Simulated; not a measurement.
# Sb4As2S4, a composed functional: a self-consistent calculation at fixed positions

Program: an electronic-structure code (development build), plane waves with its own PAW datasets. The cell is disordered. It was generated, and needn't be a real material.

## Input

Lengths are in Å, energies in eV and positions fractional. Keys for the starting density, mixing and convergence are left out.

```yaml
crystal:
  lattice:
    - [6.07274, -0.067637, -0.133084]
    - [0.169192, 6.600167, 0.143095]
    - [-0.1254, 0.632045, 6.554448]
  atoms:
    - { symbol: Sb, position: [0.494082, 0.626647, 0.493554] }
    - { symbol: Sb, position: [0.001031, 0.529382, 0.617726] }
    - { symbol: Sb, position: [0.223119, 0.64449, 0.057466] }
    - { symbol: Sb, position: [0.117901, 0.009627, 0.525532] }
    - { symbol: As, position: [0.643962, 0.175155, 0.574626] }
    - { symbol: As, position: [0.547777, 0.007158, 0.187697] }
    - { symbol: S, position: [0.313372, 0.23506, 0.857929] }
    - { symbol: S, position: [0.95623, 0.201765, 0.103198] }
    - { symbol: S, position: [0.823571, 0.880055, 0.885922] }
    - { symbol: S, position: [0.654454, 0.492844, 0.928063] }
kpoints:
  mp_grid: { grid: [3, 3, 3], shift: [0.0, 0.0, 0.0] }
magnetization:
  spin_polarized: false
scf:
  occupations: { method: fermi_dirac, width: 0.0208 }
  lower_state_search: "off"
hamiltonian:
  pseudopotentials: { kind: paw }
  xc:
    exchange: { pbe: { weight: 1.0, kappa: 1.109, mu: 0.161 } }
    correlation: pbe
basis:
  ecutwfc: 420
```

## Result

- Free energy: -38958.8906 eV per cell, -3895.8891 eV per atom (its zero depends on the PAW datasets)
- Energy extrapolated to zero smearing: -38958.8834 eV per cell
- Valence electrons: 114
- k-points at the start of the run: 14
- Spin: not polarised

Electrons near each atom are the smooth valence density's integral over a sphere (radii in Å: Sb 1.40, As 1.40, S 1.32). The spheres may overlap, only waves up to 11 Å⁻¹ are summed, and the values aren't ionic charges.

| Atom | Electrons |
|---|---|
| Sb 1 | 12.88 |
| Sb 2 | 12.85 |
| Sb 3 | 12.78 |
| Sb 4 | 12.79 |
| As 5 | 13.61 |
| As 6 | 13.57 |
| S 7 | 5.01 |
| S 8 | 4.96 |
| S 9 | 5.00 |
| S 10 | 4.99 |

Long-wave Fourier components of the smooth valence density, as its integral over the cell times exp(-iG·r), in electrons:

| h k l | d, Å | Re | Im |
|---|---|---|---|
| 0 1 0 | 6.557 | 3.26 | 1.99 |
| 0 0 1 | 6.535 | -14.8 | 5.70 |
| 1 0 0 | 6.068 | -7.15 | -2.12 |
| 0 1 1 | 4.928 | 3.70 | -7.20 |
| 1 0 -1 | 4.547 | 4.23 | -18.0 |
| 1 1 0 | 4.497 | 5.97 | 8.16 |
| 1 -1 0 | 4.412 | -18.6 | 5.46 |
| 0 1 -1 | 4.378 | -7.53 | 17.0 |
| 1 0 1 | 4.352 | -3.66 | 7.30 |
| 1 -1 -1 | 3.861 | -16.1 | -0.03 |
| 1 1 1 | 3.791 | -10.9 | 10.8 |
| 1 1 -1 | 3.624 | -5.88 | 10.2 |
| 1 -1 1 | 3.482 | 7.19 | 14.6 |
| 0 2 0 | 3.279 | 17.7 | -31.5 |

This state isn't known to be the ground state.
